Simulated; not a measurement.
# K2Dy2S4, PBE +U: a self-consistent calculation at fixed positions

Program: an electronic-structure code (development build), plane waves with its own PAW datasets. The cell matches entry 2020012 of the Crystallography Open Database, at 0.973 times its volume per atom.

## Input

Lengths are in Å, energies in eV and positions fractional. Keys for the starting density, mixing and convergence are left out.

```yaml
crystal:
  lattice:
    - [0.0, 2.30637973, 14.46041966]
    - [3.99477994, 0.0, 0.0]
    - [0.0, -2.30638964, 7.23020983]
  atoms:
    - { symbol: K, position: [0.0, 0.0, 0.0] }
    - { symbol: K, position: [0.5, 0.5, 0.0] }
    - { symbol: Dy, position: [0.0, 0.5, 0.5], spin: 5.0 }
    - { symbol: Dy, position: [0.5, 0.0, 0.5], spin: -5.0 }
    - { symbol: S, position: [0.2345, 0.0, 0.2345] }
    - { symbol: S, position: [0.7345, 0.5, 0.2345] }
    - { symbol: S, position: [0.2655, 0.5, 0.7655] }
    - { symbol: S, position: [0.7655, 0.0, 0.7655] }
kpoints:
  mp_grid: { grid: [3, 5, 5], shift: [0.5, 0.5, 0.0] }
magnetization:
  spin_polarized: true
scf:
  occupations: { method: fermi_dirac, width: 0.0159 }
hamiltonian:
  pseudopotentials: { kind: paw }
  xc: pbe
  hubbard:
    projectors: all-electron-ortho-atomic
    sites: [{ species: Dy, l: f, u_eff: 4.9 }]
basis:
  ecutwfc: 420
```

## Result

- Free energy: -27908.3604 eV per cell, -3488.5451 eV per atom (its zero depends on the PAW datasets)
- Energy extrapolated to zero smearing: -27908.3604 eV per cell
- Valence electrons: 82
- k-points at the start of the run: 24
- Spin: collinear
- Total spin moment of the cell: about 0.0 μB

Electrons near each atom are the smooth valence density's integral over a sphere (radii in Å: K 1.40, Dy 1.40, S 1.32). The spheres may overlap, only waves up to 11 Å⁻¹ are summed, and the values aren't ionic charges. The spin moments are the program's own, from other spheres that don't overlap.

| Atom | Electrons | Spin moment, μB |
|---|---|---|
| K 1 | 7.88 | 0.00 |
| K 2 | 7.88 | 0.00 |
| Dy 3 | 17.71 | 4.97 |
| Dy 4 | 17.71 | -4.97 |
| S 5 | 5.42 | -0.01 |
| S 6 | 5.42 | 0.01 |
| S 7 | 5.42 | 0.01 |
| S 8 | 5.42 | -0.01 |

Long-wave Fourier components of the smooth valence density, as its integral over the cell times exp(-iG·r), in electrons:

| h k l | d, Å | Re | Im |
|---|---|---|---|
| 2 0 1 | 7.230 | -26.4 | 0.00 |
| 4 0 2 | 3.615 | 27.9 | 0.00 |
| 1 1 0 | 3.416 | -14.5 | 0.00 |
| 1 -1 0 | 3.416 | -14.5 | 0.00 |
| 0 0 1 | 3.416 | -14.5 | 0.00 |
| 1 1 1 | 3.296 | 25.2 | 0.00 |
| 1 -1 1 | 3.296 | 25.2 | 0.00 |
| 2 0 0 | 3.296 | 25.2 | 0.00 |
| 2 0 2 | 2.917 | 43.8 | 0.00 |
| 3 1 1 | 2.917 | 43.8 | 0.00 |
| 3 -1 1 | 2.917 | 43.8 | 0.00 |
| 3 1 2 | 2.705 | -9.82 | 0.00 |
| 3 -1 2 | 2.705 | -9.82 | 0.00 |
| 4 0 1 | 2.705 | -9.86 | 0.00 |

This state isn't known to be the ground state. An open f shell has many self-consistent states, and a run often ends in a higher one.
